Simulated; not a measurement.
# GaHBeCa, r2SCAN: a self-consistent calculation at fixed positions

Program: an electronic-structure code (development build), plane waves with its own PAW datasets. The cell is a known structure type with other elements put in, then strained and with its atoms displaced. It was generated, and needn't be a real material.

## Input

Lengths are in Å, energies in eV and positions fractional. Keys for the starting density, mixing and convergence are left out.

```yaml
crystal:
  lattice:
    - [1.952004, 3.344012, 0.009065]
    - [-2.110043, 3.435256, 0.075885]
    - [-0.077261, 0.05671, 4.586763]
  atoms:
    - { symbol: Ga, position: [0.647404, 0.664396, 0.520747] }
    - { symbol: H, position: [0.662189, 0.673907, 0.940151] }
    - { symbol: Be, position: [0.342464, 0.349965, 0.436106] }
    - { symbol: Ca, position: [0.038883, 0.998097, 0.96166] }
kpoints:
  mp_grid: { grid: [5, 5, 4], shift: [0.0, 0.5, 0.5] }
magnetization:
  spin_polarized: false
scf:
  occupations: { method: fermi_dirac }
  lower_state_search: "off"
hamiltonian:
  pseudopotentials: { kind: paw }
  xc: r2scan
basis:
  ecutwfc: 500
```

## Result

- Free energy: -5721.2633 eV per cell, -1430.3158 eV per atom (its zero depends on the PAW datasets)
- Energy extrapolated to zero smearing: -5721.2297 eV per cell
- Valence electrons: 26
- k-points at the start of the run: 50
- Spin: not polarised

Electrons near each atom are the smooth valence density's integral over a sphere (radii in Å: Ga 1.40, H 0.66, Be 1.31, Ca 1.40). The spheres may overlap, only waves up to 11 Å⁻¹ are summed, and the values aren't ionic charges.

| Atom | Electrons |
|---|---|
| Ga 1 | 12.18 |
| H 2 | 0.64 |
| Be 3 | 1.82 |
| Ca 4 | 8.45 |

Long-wave Fourier components of the smooth valence density, as its integral over the cell times exp(-iG·r), in electrons:

| h k l | d, Å | Re | Im |
|---|---|---|---|
| 0 0 1 | 4.584 | -4.02 | 3.03 |
| 0 1 0 | 3.552 | 0.44 | 8.63 |
| 1 0 0 | 3.413 | -0.68 | 6.27 |
| 1 1 0 | 3.386 | 1.71 | -10.3 |
| 0 1 1 | 2.865 | 8.33 | -5.88 |
| 1 0 -1 | 2.758 | 10.9 | -7.67 |
| 1 1 1 | 2.755 | 9.58 | 6.59 |
| 0 1 -1 | 2.754 | 10.7 | -7.05 |
| 1 0 1 | 2.718 | 8.89 | -6.69 |
| 1 1 -1 | 2.693 | 6.14 | 5.14 |
| 0 0 2 | 2.292 | 11.9 | 0.61 |
| 1 -1 0 | 2.029 | 10.9 | -0.14 |
| 1 2 0 | 2.012 | 10.7 | 0.20 |
| 0 1 2 | 1.963 | 0.76 | 8.33 |

This state isn't known to be the ground state.
